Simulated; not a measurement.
# Ge4Pt4Y4, PBE: a self-consistent calculation at fixed positions

Program: an electronic-structure code (development build), plane waves with its own PAW datasets. The cell is a known structure type with other elements put in, then strained and with its atoms displaced. It was generated, and needn't be a real material.

## Input

Lengths are in Å, energies in eV and positions fractional. Keys for the starting density, mixing and convergence are left out.

```yaml
crystal:
  lattice:
    - [6.882763, -0.095261, 0.108192]
    - [-0.059386, 4.256858, -0.02331]
    - [0.11638, -0.040222, 7.482489]
  atoms:
    - { symbol: Ge, position: [0.338136, 0.247109, 0.435536] }
    - { symbol: Ge, position: [0.17634, 0.782438, 0.919289] }
    - { symbol: Ge, position: [0.807274, 0.248462, 0.108685] }
    - { symbol: Ge, position: [0.716702, 0.727673, 0.554608] }
    - { symbol: Pt, position: [0.189368, 0.226049, 0.078354] }
    - { symbol: Pt, position: [0.297648, 0.748869, 0.609744] }
    - { symbol: Pt, position: [0.693049, 0.227236, 0.42788] }
    - { symbol: Pt, position: [0.810654, 0.715403, 0.893666] }
    - { symbol: "Y", position: [0.987723, 0.235259, 0.702258] }
    - { symbol: "Y", position: [0.507902, 0.754859, 0.156505] }
    - { symbol: "Y", position: [0.48233, 0.240646, 0.809742] }
    - { symbol: "Y", position: [0.001636, 0.763809, 0.282448] }
kpoints:
  mp_grid: { grid: [3, 4, 3], shift: [0.5, 0.0, 0.5] }
magnetization:
  spin_polarized: false
scf:
  occupations: { method: gaussian, width: 0.1919 }
  lower_state_search: "off"
hamiltonian:
  pseudopotentials: { kind: paw }
  xc: pbe
basis:
  ecutwfc: 420
```

## Result

- Free energy: -82677.5346 eV per cell, -6889.7946 eV per atom (its zero depends on the PAW datasets)
- Energy extrapolated to zero smearing: -82677.5008 eV per cell
- Valence electrons: 172
- k-points at the start of the run: 19
- Spin: not polarised

Electrons near each atom are the smooth valence density's integral over a sphere (radii in Å: Ge 1.40, Pt 1.40, Y 1.40). The spheres may overlap, only waves up to 11 Å⁻¹ are summed, and the values aren't ionic charges.

| Atom | Electrons |
|---|---|
| Ge 1 | 13.24 |
| Ge 2 | 13.71 |
| Ge 3 | 13.30 |
| Ge 4 | 13.46 |
| Pt 5 | 17.36 |
| Pt 6 | 17.24 |
| Pt 7 | 17.40 |
| Pt 8 | 17.25 |
| Y 9 | 9.06 |
| Y 10 | 8.99 |
| Y 11 | 9.03 |
| Y 12 | 9.02 |

Long-wave Fourier components of the smooth valence density, as the integral over the cell of the density times exp(-iG·r), in electrons:

| h k l | d, Å | Re | Im |
|---|---|---|---|
| 0 0 1 | 7.479 | 1.24 | 3.78 |
| 1 0 0 | 6.878 | 2.51 | 1.92 |
| 1 0 1 | 5.143 | 27.0 | -4.64 |
| 1 0 -1 | 4.986 | 17.0 | -6.41 |
| 0 1 0 | 4.255 | 3.98 | -0.41 |
| 0 0 2 | 3.740 | 25.5 | -3.91 |
| 0 1 -1 | 3.715 | 24.4 | 5.64 |
| 0 1 1 | 3.683 | -22.1 | -0.18 |
| 1 -1 0 | 3.664 | 0.68 | -11.0 |
| 1 1 0 | 3.575 | 1.06 | -1.03 |
| 2 0 0 | 3.439 | -41.2 | 4.13 |
| 1 0 2 | 3.329 | -14.8 | -0.91 |
| 1 -1 1 | 3.324 | 9.20 | -0.58 |
| 1 -1 -1 | 3.258 | 0.92 | -1.53 |

This state isn't known to be the ground state.
